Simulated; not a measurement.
# Be8B2, PBE: a self-consistent calculation at fixed positions

Program: an electronic-structure code (development build), plane waves with its own PAW datasets. The cell is strained, with displaced atoms. It was generated, and needn't be a real material.

## Input

Lengths are in Å, energies in eV and positions fractional. Keys for the starting density, mixing and convergence are left out.

```yaml
crystal:
  lattice:
    - [3.365008, 0.055426, 0.019046]
    - [0.055426, 3.358497, 0.006643]
    - [0.039855, 0.013901, 7.059322]
  atoms:
    - { symbol: Be, position: [0.99031, 0.010794, 0.996959] }
    - { symbol: Be, position: [0.482323, 0.495561, 0.005757] }
    - { symbol: Be, position: [0.006692, 0.490297, 0.480997] }
    - { symbol: Be, position: [0.503522, 0.997679, 0.511353] }
    - { symbol: B, position: [0.00097, 0.479344, 0.157695] }
    - { symbol: B, position: [0.513866, 0.977873, 0.841475] }
    - { symbol: Be, position: [0.989599, 0.021835, 0.296334] }
    - { symbol: Be, position: [0.50246, 0.457323, 0.309869] }
    - { symbol: Be, position: [0.52167, 0.487721, 0.699583] }
    - { symbol: Be, position: [0.008704, 0.999188, 0.6917] }
kpoints:
  mp_grid: { grid: [5, 5, 3], shift: [0.0, 0.0, 0.0] }
magnetization:
  spin_polarized: false
scf:
  occupations: { method: fermi_dirac }
  lower_state_search: "off"
hamiltonian:
  pseudopotentials: { kind: paw }
  xc: pbe
basis:
  ecutwfc: 420
```

## Result

- Free energy: -1053.7401 eV per cell, -105.3740 eV per atom (its zero depends on the PAW datasets)
- Energy extrapolated to zero smearing: -1053.7218 eV per cell
- Valence electrons: 22
- k-points at the start of the run: 38
- Spin: not polarised

Electrons near each atom are the smooth valence density's integral over a sphere (radii in Å: Be 1.31, B 1.15). The spheres may overlap, only waves up to 11 Å⁻¹ are summed, and the values aren't ionic charges.

| Atom | Electrons |
|---|---|
| Be 1 | 2.51 |
| Be 2 | 2.48 |
| Be 3 | 2.47 |
| Be 4 | 2.45 |
| B 5 | 3.16 |
| B 6 | 3.12 |
| Be 7 | 2.59 |
| Be 8 | 2.56 |
| Be 9 | 2.49 |
| Be 10 | 2.49 |

Long-wave Fourier components of the smooth valence density, as its integral over the cell times exp(-iG·r), in electrons:

| h k l | d, Å | Re | Im |
|---|---|---|---|
| 0 0 1 | 7.059 | 0.75 | -0.11 |
| 0 0 2 | 3.530 | -0.72 | 0.04 |
| 1 0 0 | 3.364 | 0.02 | 0.22 |
| 0 1 0 | 3.357 | 0.02 | -0.53 |
| 1 0 1 | 3.050 | -0.09 | -2.61 |
| 0 1 1 | 3.036 | -0.59 | 2.69 |
| 0 1 -1 | 3.027 | 0.59 | -2.46 |
| 1 0 -1 | 3.023 | 0.18 | 2.58 |
| 1 0 2 | 2.449 | -0.12 | -1.88 |
| 0 1 2 | 2.437 | -0.19 | 1.72 |
| 0 1 -2 | 2.428 | 0.14 | -1.55 |
| 1 0 -2 | 2.421 | 0.09 | 1.61 |
| 1 1 0 | 2.416 | -0.72 | -0.13 |
| 0 0 3 | 2.353 | -0.98 | -0.07 |

This state isn't known to be the ground state.
